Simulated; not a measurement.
# InNHo3, PBE: a self-consistent calculation at fixed positions

Program: an electronic-structure code (development build), plane waves with its own PAW datasets. The cell matches entry 1533899 of the Crystallography Open Database, at 1.026 times its volume per atom.

## Input

Lengths are in Å, energies in eV and positions fractional. Keys for the starting density, mixing and convergence are left out.

```yaml
crystal:
  lattice:
    - [4.802067, 0.0, 0.0]
    - [0.0, 4.802067, 0.0]
    - [0.0, 0.0, 4.802067]
  atoms:
    - { symbol: In, position: [0.0, 0.0, 0.0] }
    - { symbol: "N", position: [0.5, 0.5, 0.5] }
    - { symbol: Ho, position: [0.5, 0.5, 0.0] }
    - { symbol: Ho, position: [0.0, 0.5, 0.5] }
    - { symbol: Ho, position: [0.5, 0.0, 0.5] }
kpoints:
  mp_grid: { grid: [4, 4, 4], shift: [0.0, 0.0, 0.0] }
magnetization:
  spin_polarized: false
scf:
  occupations: { method: fermi_dirac, width: 0.0255 }
  lower_state_search: "off"
hamiltonian:
  pseudopotentials: { kind: paw }
  xc: pbe
basis:
  ecutwfc: 420
```

## Result

- Free energy: -39936.0892 eV per cell, -7987.2178 eV per atom (its zero depends on the PAW datasets)
- Energy extrapolated to zero smearing: -39935.9857 eV per cell
- Valence electrons: 81
- k-points at the start of the run: 10
- Spin: not polarised

Electrons near each atom are the smooth valence density's integral over a sphere (radii in Å: In 1.40, N 1.02, Ho 1.40). The spheres may overlap, only waves up to 11 Å⁻¹ are summed, and the values aren't ionic charges.

| Atom | Electrons |
|---|---|
| In 1 | 11.54 |
| N 2 | 4.84 |
| Ho 3 | 19.03 |
| Ho 4 | 19.03 |
| Ho 5 | 19.03 |

Long-wave Fourier components of the smooth valence density, as its integral over the cell times exp(-iG·r), in electrons:

| h k l | d, Å | Re | Im |
|---|---|---|---|
| 0 0 1 | 4.802 | -11.3 | 0.00 |
| 0 1 0 | 4.802 | -11.3 | 0.00 |
| 1 0 0 | 4.802 | -11.3 | 0.00 |
| 0 1 1 | 3.396 | -2.45 | 0.00 |
| 0 1 -1 | 3.396 | -2.45 | 0.00 |
| 1 0 1 | 3.396 | -2.45 | 0.00 |
| 1 0 -1 | 3.396 | -2.45 | 0.00 |
| 1 1 0 | 3.396 | -2.45 | 0.00 |
| 1 -1 0 | 3.396 | -2.45 | 0.00 |
| 1 1 1 | 2.772 | 42.2 | 0.00 |
| 1 1 -1 | 2.772 | 42.2 | 0.00 |
| 1 -1 1 | 2.772 | 42.2 | 0.00 |
| 1 -1 -1 | 2.772 | 42.2 | 0.00 |
| 0 0 2 | 2.401 | 43.0 | 0.00 |

This state isn't known to be the ground state.
